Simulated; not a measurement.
# Sm2S2, PBE: a self-consistent calculation at fixed positions

Program: an electronic-structure code (development build), plane waves with its own PAW datasets. The cell matches entry 1538686 of the Crystallography Open Database, at 0.970 times its volume per atom.

## Input

Lengths are in Å, energies in eV and positions fractional. Keys for the starting density, mixing and convergence are left out.

```yaml
crystal:
  lattice:
    - [0.0, 2.91057351, 2.91057351]
    - [5.82114701, 0.0, 5.82114701]
    - [2.91057351, 2.91057351, 0.0]
  atoms:
    - { symbol: Sm, position: [0.5, 0.25, 0.5] }
    - { symbol: Sm, position: [0.5, 0.75, 0.5] }
    - { symbol: S, position: [0.0, 0.0, 0.0] }
    - { symbol: S, position: [0.0, 0.5, 0.0] }
kpoints:
  mp_grid: { grid: [5, 3, 5], shift: [0.0, 0.0, 0.0] }
magnetization:
  spin_polarized: true
scf:
  occupations: { method: fermi_dirac }
hamiltonian:
  pseudopotentials: { kind: paw }
  xc: pbe
basis:
  ecutwfc: 420
```

## Result

- Free energy: -18302.0766 eV per cell, -4575.5191 eV per atom (its zero depends on the PAW datasets)
- Energy extrapolated to zero smearing: -18301.8413 eV per cell
- Valence electrons: 44
- k-points at the start of the run: 24
- Spin: collinear
- Total spin moment of the cell: about 11.8 μB

Electrons near each atom are the smooth valence density's integral over a sphere (radii in Å: Sm 1.40, S 1.32). The spheres may overlap, only waves up to 11 Å⁻¹ are summed, and the values aren't ionic charges. The spin moments are the program's own, from other spheres that don't overlap.

| Atom | Electrons | Spin moment, μB |
|---|---|---|
| Sm 1 | 13.76 | 5.62 |
| Sm 2 | 13.76 | 5.62 |
| S 3 | 5.41 | -0.06 |
| S 4 | 5.41 | -0.06 |

Long-wave Fourier components of the smooth valence density, as its integral over the cell times exp(-iG·r), in electrons:

| h k l | d, Å | Re | Im |
|---|---|---|---|
| 0 0 1 | 3.361 | -13.0 | 0.00 |
| 1 0 0 | 3.361 | -13.0 | 0.00 |
| 1 2 1 | 3.361 | -13.0 | 0.00 |
| 0 2 0 | 3.361 | -13.0 | 0.00 |
| 0 2 1 | 2.911 | 22.1 | 0.00 |
| 1 2 0 | 2.911 | 22.1 | 0.00 |
| 1 0 1 | 2.911 | 22.1 | 0.00 |
| 1 0 -1 | 2.058 | 12.7 | 0.00 |
| 1 2 2 | 2.058 | 12.7 | 0.00 |
| 2 2 1 | 2.058 | 12.7 | 0.00 |
| 0 2 -1 | 2.058 | 12.7 | 0.00 |
| 1 4 1 | 2.058 | 12.7 | 0.00 |
| 1 -2 0 | 2.058 | 12.7 | 0.00 |
| 0 2 2 | 1.755 | -7.47 | 0.00 |

This state isn't known to be the ground state. An open f shell has many self-consistent states, and a run often ends in a higher one.
